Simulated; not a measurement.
# Rh2Te2, a composed functional: a self-consistent calculation at fixed positions

Program: an electronic-structure code (development build), plane waves with its own PAW datasets. The cell is strained, with displaced atoms. It was generated, and needn't be a real material.

## Input

Lengths are in Å, energies in eV and positions fractional. Keys for the starting density, mixing and convergence are left out.

```yaml
crystal:
  lattice:
    - [1.963127, 3.389388, 0.034006]
    - [-2.018964, 3.421626, -0.049696]
    - [0.118735, -0.01285, 5.565383]
  atoms:
    - { symbol: Rh, position: [0.962904, 0.938914, 0.001413], spin: 1.0 }
    - { symbol: Rh, position: [0.071259, 0.923762, 0.51824], spin: -1.0 }
    - { symbol: Te, position: [0.334055, 0.389751, 0.233864] }
    - { symbol: Te, position: [0.694241, 0.71776, 0.717608] }
kpoints:
  mp_grid: { grid: [5, 5, 3], shift: [0, 0, 0] }
magnetization:
  spin_polarized: true
scf:
  occupations: { method: gaussian, width: 0.2827 }
hamiltonian:
  pseudopotentials: { kind: paw }
  xc: { preset: r2scan0, exx: 0.28 }
basis:
  ecutwfc: 500
```

## Result

- Free energy: -26816.2162 eV per cell, -6704.0540 eV per atom (its zero depends on the PAW datasets)
- Energy extrapolated to zero smearing: -26816.2113 eV per cell
- Valence electrons: 66
- k-points at the start of the run: 38
- Spin: collinear
- Total spin moment of the cell: about -0.4 μB

Electrons near each atom are the smooth valence density's integral over a sphere (radii in Å: Rh 1.40, Te 1.40). The spheres may overlap, only waves up to 11 Å⁻¹ are summed, and the values aren't ionic charges. The spin moments are the program's own, from other spheres that don't overlap.

| Atom | Electrons | Spin moment, μB |
|---|---|---|
| Rh 1 | 16.82 | -0.15 |
| Rh 2 | 16.89 | -0.13 |
| Te 3 | 14.43 | -0.01 |
| Te 4 | 14.60 | -0.01 |

Long-wave Fourier components of the smooth valence density, as its integral over the cell times exp(-iG·r), in electrons:

| h k l | d, Å | Re | Im |
|---|---|---|---|
| 0 0 1 | 5.562 | -1.23 | 1.34 |
| 0 1 0 | 3.460 | 11.5 | 13.6 |
| 1 0 0 | 3.412 | 13.5 | -1.60 |
| 1 1 0 | 3.405 | 11.0 | 12.1 |
| 0 1 -1 | 2.990 | 15.6 | -9.63 |
| 1 0 1 | 2.954 | -14.8 | 7.10 |
| 1 1 -1 | 2.909 | -14.1 | 12.6 |
| 1 1 1 | 2.899 | 13.0 | 2.72 |
| 0 1 1 | 2.888 | -14.8 | 2.85 |
| 1 0 -1 | 2.865 | 16.4 | 1.95 |
| 0 0 2 | 2.781 | 3.38 | -7.76 |
| 0 1 -2 | 2.210 | 17.5 | 4.72 |
| 1 0 2 | 2.192 | 20.2 | -1.65 |
| 1 1 -2 | 2.158 | 19.5 | 0.88 |

This state isn't known to be the ground state.
